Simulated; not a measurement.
# Cs2PdS6Na, r2SCAN: a self-consistent calculation at fixed positions

Program: an electronic-structure code (development build), plane waves with its own PAW datasets. The cell is a known structure type with other elements put in, at an estimated volume. It was generated, and needn't be a real material.

## Input

Lengths are in Å, energies in eV and positions fractional. Keys for the starting density, mixing and convergence are left out.

```yaml
crystal:
  lattice:
    - [0.0, 4.75666, 4.75666]
    - [4.75666, 0.0, 4.75666]
    - [4.75666, 4.75666, 0.0]
  atoms:
    - { symbol: Cs, position: [0.25, 0.25, 0.25] }
    - { symbol: Cs, position: [0.75, 0.75, 0.75] }
    - { symbol: Pd, position: [0.0, 0.0, 0.0] }
    - { symbol: S, position: [0.7769, 0.2231, 0.2231] }
    - { symbol: S, position: [0.2231, 0.7769, 0.2231] }
    - { symbol: S, position: [0.2231, 0.7769, 0.7769] }
    - { symbol: S, position: [0.7769, 0.2231, 0.7769] }
    - { symbol: S, position: [0.2231, 0.2231, 0.7769] }
    - { symbol: S, position: [0.7769, 0.7769, 0.2231] }
    - { symbol: Na, position: [0.5, 0.5, 0.5] }
kpoints:
  mp_grid: { grid: [4, 4, 4], shift: [0.0, 0.0, 0.0] }
magnetization:
  spin_polarized: false
scf:
  occupations: { method: fermi_dirac }
  lower_state_search: "off"
hamiltonian:
  pseudopotentials: { kind: paw }
  xc: r2scan
basis:
  ecutwfc: 500
```

## Result

- Free energy: -25280.2718 eV per cell, -2528.0272 eV per atom (its zero depends on the PAW datasets)
- Energy extrapolated to zero smearing: -25280.0872 eV per cell
- Valence electrons: 81
- k-points at the start of the run: 8
- Spin: not polarised

Electrons near each atom are the smooth valence density's integral over a sphere (radii in Å: Cs 1.40, Pd 1.40, S 1.32, Na 1.40). The spheres may overlap, only waves up to 11 Å⁻¹ are summed, and the values aren't ionic charges.

| Atom | Electrons |
|---|---|
| Cs 1 | 6.75 |
| Cs 2 | 6.75 |
| Pd 3 | 18.89 |
| S 4 | 5.40 |
| S 5 | 5.40 |
| S 6 | 5.40 |
| S 7 | 5.40 |
| S 8 | 5.40 |
| S 9 | 5.40 |
| Na 10 | 8.47 |

Long-wave Fourier components of the smooth valence density, as its integral over the cell times exp(-iG·r), in electrons:

| h k l | d, Å | Re | Im |
|---|---|---|---|
| 0 0 1 | 5.492 | 12.3 | 0.00 |
| 0 1 0 | 5.492 | 12.3 | 0.00 |
| 1 0 0 | 5.492 | 12.3 | 0.00 |
| 1 1 1 | 5.492 | 12.3 | 0.00 |
| 0 1 1 | 4.757 | 20.3 | 0.00 |
| 1 0 1 | 4.757 | 20.3 | 0.00 |
| 1 1 0 | 4.757 | 20.3 | 0.00 |
| 1 2 1 | 3.364 | 21.2 | 0.00 |
| 2 1 1 | 3.364 | 21.2 | 0.00 |
| 0 1 -1 | 3.364 | 21.2 | 0.00 |
| 1 0 -1 | 3.364 | 21.2 | 0.00 |
| 1 1 2 | 3.364 | 21.2 | 0.00 |
| 1 -1 0 | 3.364 | 21.2 | 0.00 |
| 0 1 2 | 2.868 | 3.91 | 0.00 |

This state isn't known to be the ground state.
